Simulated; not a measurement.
# IBr5Cr2Cs2, PBE: a self-consistent calculation at fixed positions

Program: an electronic-structure code (development build), plane waves with its own PAW datasets. The cell is a crystal's, with a point defect. It was generated, and needn't be a real material.

## Input

Lengths are in Å, energies in eV and positions fractional. Keys for the starting density, mixing and convergence are left out.

```yaml
crystal:
  lattice:
    - [4.038324, 6.755326, -0.246816]
    - [-3.700533, 6.560303, -0.094711]
    - [-0.130416, -0.169064, 6.638547]
  atoms:
    - { symbol: I, position: [0.192481, 0.670301, 0.290183] }
    - { symbol: Br, position: [0.330091, 0.796048, 0.767012] }
    - { symbol: Br, position: [0.173805, 0.163628, 0.263342] }
    - { symbol: Br, position: [0.82842, 0.308567, 0.761387] }
    - { symbol: Br, position: [0.670866, 0.155376, 0.262367] }
    - { symbol: Br, position: [0.827847, 0.840747, 0.775372] }
    - { symbol: Cr, position: [0.039886, 0.977707, 0.998946] }
    - { symbol: Cr, position: [0.992338, 0.030276, 0.478402] }
    - { symbol: Cs, position: [0.334341, 0.325697, 0.770011] }
    - { symbol: Cs, position: [0.620915, 0.702302, 0.275133] }
kpoints:
  mp_grid: { grid: [3, 3, 3], shift: [0.5, 0.0, 0.5] }
magnetization:
  spin_polarized: false
scf:
  occupations: { method: fermi_dirac }
  lower_state_search: "off"
hamiltonian:
  pseudopotentials: { kind: paw }
  xc: pbe
basis:
  ecutwfc: 420
```

## Result

- Free energy: -39532.3148 eV per cell, -3953.2315 eV per atom (its zero depends on the PAW datasets)
- Energy extrapolated to zero smearing: -39532.0448 eV per cell
- Valence electrons: 98
- k-points at the start of the run: 14
- Spin: not polarised

Electrons near each atom are the smooth valence density's integral over a sphere (radii in Å: I 1.40, Br 1.40, Cr 1.40, Cs 1.40). The spheres may overlap, only waves up to 11 Å⁻¹ are summed, and the values aren't ionic charges.

| Atom | Electrons |
|---|---|
| I 1 | 15.15 |
| Br 2 | 6.07 |
| Br 3 | 6.08 |
| Br 4 | 6.07 |
| Br 5 | 6.07 |
| Br 6 | 6.04 |
| Cr 7 | 12.91 |
| Cr 8 | 12.95 |
| Cs 9 | 6.68 |
| Cs 10 | 6.69 |

Long-wave Fourier components of the smooth valence density, as its integral over the cell times exp(-iG·r), in electrons:

| h k l | d, Å | Re | Im |
|---|---|---|---|
| 1 0 0 | 6.827 | 24.4 | -12.6 |
| 1 1 0 | 6.645 | 32.9 | 4.65 |
| 0 0 1 | 6.628 | -2.81 | -10.4 |
| 0 1 0 | 6.542 | 21.6 | 8.29 |
| 1 0 -1 | 4.901 | 7.24 | 1.65 |
| 1 1 -1 | 4.814 | -5.11 | 5.23 |
| 0 1 1 | 4.673 | 10.4 | 1.80 |
| 0 1 -1 | 4.640 | -6.86 | 0.09 |
| 1 0 1 | 4.623 | -8.90 | -3.47 |
| 1 1 1 | 4.581 | 1.62 | -6.79 |
| 2 1 0 | 3.927 | 28.5 | -7.46 |
| 1 -1 0 | 3.864 | 12.4 | 3.90 |
| 1 2 0 | 3.764 | 13.1 | 0.28 |
| 2 1 -1 | 3.476 | -1.23 | 5.76 |

This state isn't known to be the ground state.
